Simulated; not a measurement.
# Cr2Na2S4, r2SCAN: a self-consistent calculation at fixed positions

Program: an electronic-structure code (development build), plane waves with its own PAW datasets. The cell matches entry 1527169 of the Crystallography Open Database, at 0.973 times its volume per atom.

## Input

Lengths are in Å, energies in eV and positions fractional. Keys for the starting density, mixing and convergence are left out.

```yaml
crystal:
  lattice:
    - [12.71540189, 1.57189165, 2.99598336]
    - [5.90758748, 3.38330539, 0.0]
    - [0.90022693, -1.57189165, -2.99598336]
  atoms:
    - { symbol: Cr, position: [0.0, 0.0, 0.0] }
    - { symbol: Cr, position: [0.5, 0.0, 0.5] }
    - { symbol: Na, position: [0.0, 0.5, 0.5] }
    - { symbol: Na, position: [0.5, 0.5, 0.0] }
    - { symbol: S, position: [0.264, 0.264, 0.0] }
    - { symbol: S, position: [0.764, 0.264, 0.5] }
    - { symbol: S, position: [0.236, 0.736, 0.5] }
    - { symbol: S, position: [0.736, 0.736, 0.0] }
kpoints:
  mp_grid: { grid: [3, 6, 5], shift: [0.5, 0.5, 0.0] }
magnetization:
  spin_polarized: true
scf:
  occupations: { method: fermi_dirac }
hamiltonian:
  pseudopotentials: { kind: paw }
  xc: r2scan
basis:
  ecutwfc: 500
```

## Result

- Free energy: -13375.9629 eV per cell, -1671.9954 eV per atom (its zero depends on the PAW datasets)
- Energy extrapolated to zero smearing: -13375.9629 eV per cell
- Valence electrons: 70
- k-points at the start of the run: 27
- Spin: collinear
- Total spin moment of the cell: about 6.0 μB

Electrons near each atom are the smooth valence density's integral over a sphere (radii in Å: Cr 1.40, Na 1.40, S 1.32). The spheres may overlap, only waves up to 11 Å⁻¹ are summed, and the values aren't ionic charges. The spin moments are the program's own, from other spheres that don't overlap.

| Atom | Electrons | Spin moment, μB |
|---|---|---|
| Cr 1 | 13.31 | 2.80 |
| Cr 2 | 13.31 | 2.80 |
| Na 3 | 8.36 | 0.00 |
| Na 4 | 8.36 | 0.00 |
| S 5 | 5.48 | -0.05 |
| S 6 | 5.48 | -0.05 |
| S 7 | 5.48 | -0.05 |
| S 8 | 5.48 | -0.05 |

Long-wave Fourier components of the smooth valence density, as its integral over the cell times exp(-iG·r), in electrons:

| h k l | d, Å | Re | Im |
|---|---|---|---|
| 2 1 0 | 6.501 | 14.1 | 0.00 |
| 4 2 0 | 3.250 | 22.8 | 0.00 |
| 1 0 1 | 2.996 | 4.40 | 0.00 |
| 1 0 -1 | 2.996 | 4.40 | 0.00 |
| 0 1 0 | 2.996 | 4.40 | 0.00 |
| 1 1 1 | 2.895 | 21.4 | 0.00 |
| 1 1 -1 | 2.895 | 21.4 | 0.00 |
| 2 0 0 | 2.895 | 21.4 | 0.00 |
| 3 1 1 | 2.575 | 36.4 | 0.00 |
| 3 1 -1 | 2.575 | 36.4 | 0.00 |
| 2 2 0 | 2.575 | 36.4 | 0.00 |
| 3 2 -1 | 2.394 | 1.06 | 0.00 |
| 3 2 1 | 2.394 | 1.06 | 0.00 |
| 4 1 0 | 2.394 | 1.06 | 0.00 |

This state isn't known to be the ground state.
